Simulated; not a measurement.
# Ag4Na2, PBE with spin-orbit coupling: a self-consistent calculation at fixed positions

Program: an electronic-structure code (development build), plane waves with its own PAW datasets. The cell matches entry 1509675 of the Crystallography Open Database, at 1.032 times its volume per atom.

## Input

Lengths are in Å, energies in eV and positions fractional. Keys for the starting density, mixing and convergence are left out.

```yaml
crystal:
  lattice:
    - [0.0, 4.003859, 4.003859]
    - [4.003859, 0.0, 4.003859]
    - [4.003859, 4.003859, 0.0]
  atoms:
    - { symbol: Ag, position: [0.625, 0.625, 0.625] }
    - { symbol: Ag, position: [0.125, 0.625, 0.625] }
    - { symbol: Ag, position: [0.625, 0.625, 0.125] }
    - { symbol: Ag, position: [0.625, 0.125, 0.625] }
    - { symbol: Na, position: [0.0, 0.0, 0.0] }
    - { symbol: Na, position: [0.25, 0.25, 0.25] }
kpoints:
  mp_grid: { grid: [4, 4, 4], shift: [0.0, 0.0, 0.0] }
magnetization:
  noncollinear: true
  spin_orbit: true
scf:
  occupations: { method: fermi_dirac }
hamiltonian:
  pseudopotentials: { kind: paw_fr }
  xc: pbe
basis:
  ecutwfc: 420
```

## Result

- Free energy: -33345.1328 eV per cell, -5557.5221 eV per atom (its zero depends on the PAW datasets)
- Energy extrapolated to zero smearing: -33345.0862 eV per cell
- Valence electrons: 94
- k-points at the start of the run: 8
- Spin: spinor wavefunctions, with every site's spin moment under 0.01 μB

Electrons near each atom are the smooth valence density's integral over a sphere (radii in Å: Ag 1.40, Na 1.40). The spheres may overlap, only waves up to 11 Å⁻¹ are summed, and the values aren't ionic charges.

| Atom | Electrons |
|---|---|
| Ag 1 | 18.06 |
| Ag 2 | 18.06 |
| Ag 3 | 18.06 |
| Ag 4 | 18.06 |
| Na 5 | 8.26 |
| Na 6 | 8.26 |

Long-wave Fourier components of the smooth valence density, as its integral over the cell times exp(-iG·r), in electrons:

| h k l | d, Å | Re | Im |
|---|---|---|---|
| 0 0 1 | 4.623 | -14.7 | 14.7 |
| 0 1 0 | 4.623 | -14.7 | 14.7 |
| 1 0 0 | 4.623 | -14.7 | 14.7 |
| 1 1 1 | 4.623 | -14.7 | -14.7 |
| 0 1 -1 | 2.831 | 13.0 | 0.00 |
| 1 0 -1 | 2.831 | 13.0 | 0.00 |
| 1 1 2 | 2.831 | 13.0 | 0.00 |
| 1 2 1 | 2.831 | 13.0 | 0.00 |
| 1 -1 0 | 2.831 | 13.0 | 0.00 |
| 2 1 1 | 2.831 | 13.0 | 0.00 |
| 1 1 -1 | 2.414 | 20.8 | -20.8 |
| 1 2 0 | 2.414 | 20.8 | 20.8 |
| 2 1 0 | 2.414 | 20.8 | 20.8 |
| 2 2 1 | 2.414 | 20.8 | -20.8 |

This state isn't known to be the ground state.
